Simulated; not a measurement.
# As2Mn2O7, a composed functional: a self-consistent calculation at fixed positions

Program: an electronic-structure code (development build), plane waves with its own PAW datasets. The cell is strained, with displaced atoms. It was generated, and needn't be a real material.

## Input

Lengths are in Å, energies in eV and positions fractional. Keys for the starting density, mixing and convergence are left out.

```yaml
crystal:
  lattice:
    - [3.29293, 4.233678, 0.042331]
    - [3.312443, -4.248711, -0.044843]
    - [1.037027, -0.048975, -4.876438]
  atoms:
    - { symbol: As, position: [0.763669, 0.733463, 0.383782] }
    - { symbol: As, position: [0.235133, 0.230546, 0.596085] }
    - { symbol: Mn, position: [0.679427, 0.296331, 0.001998] }
    - { symbol: Mn, position: [0.32547, 0.683331, 0.002766] }
    - { symbol: O, position: [0.605601, 0.62843, 0.709797] }
    - { symbol: O, position: [0.366446, 0.361389, 0.278498] }
    - { symbol: O, position: [0.044975, 0.024075, 0.504251] }
    - { symbol: O, position: [0.632254, 0.910824, 0.197511] }
    - { symbol: O, position: [0.063855, 0.389905, 0.786239] }
    - { symbol: O, position: [0.405322, 0.054872, 0.787838] }
    - { symbol: O, position: [0.970523, 0.592195, 0.222543] }
kpoints:
  mp_grid: { grid: [4, 4, 4], shift: [0.0, 0.5, 0.5] }
magnetization:
  spin_polarized: false
scf:
  occupations: { method: fermi_dirac, width: 0.0112 }
  lower_state_search: "off"
hamiltonian:
  pseudopotentials: { kind: paw }
  xc: { exchange: { rpbe: 0.65, rpw86: 0.35 }, correlation: pbesol }
basis:
  ecutwfc: 420
```

## Result

- Free energy: -21576.1999 eV per cell, -1961.4727 eV per atom (its zero depends on the PAW datasets)
- Energy extrapolated to zero smearing: -21576.1956 eV per cell
- Valence electrons: 102
- k-points at the start of the run: 32
- Spin: not polarised

Electrons near each atom are the smooth valence density's integral over a sphere (radii in Å: As 1.40, Mn 1.40, O 0.95). The spheres may overlap, only waves up to 11 Å⁻¹ are summed, and the values aren't ionic charges.

| Atom | Electrons |
|---|---|
| As 1 | 16.41 |
| As 2 | 17.80 |
| Mn 3 | 14.15 |
| Mn 4 | 14.44 |
| O 5 | 5.77 |
| O 6 | 5.85 |
| O 7 | 6.13 |
| O 8 | 5.90 |
| O 9 | 5.75 |
| O 10 | 5.74 |
| O 11 | 5.76 |

Long-wave Fourier components of the smooth valence density, as its integral over the cell times exp(-iG·r), in electrons:

| h k l | d, Å | Re | Im |
|---|---|---|---|
| 0 1 0 | 5.140 | -9.51 | -1.09 |
| 1 0 0 | 5.138 | -9.57 | -2.26 |
| 0 0 1 | 4.875 | 3.50 | -1.38 |
| 1 -1 0 | 4.241 | 11.9 | 0.63 |
| 0 1 1 | 3.900 | 5.44 | 3.68 |
| 1 0 1 | 3.844 | 0.67 | 1.15 |
| 1 0 -1 | 3.293 | -29.3 | 3.79 |
| 0 1 -1 | 3.260 | -25.4 | -1.40 |
| 1 -1 -1 | 3.232 | -38.1 | 5.65 |
| 1 1 0 | 3.230 | -12.5 | -2.81 |
| 1 -1 1 | 3.169 | -39.8 | 2.88 |
| 1 1 1 | 2.995 | 42.2 | 6.98 |
| 1 -2 0 | 2.590 | 15.6 | -2.32 |
| 2 -1 0 | 2.590 | 13.4 | -3.04 |

This state isn't known to be the ground state.
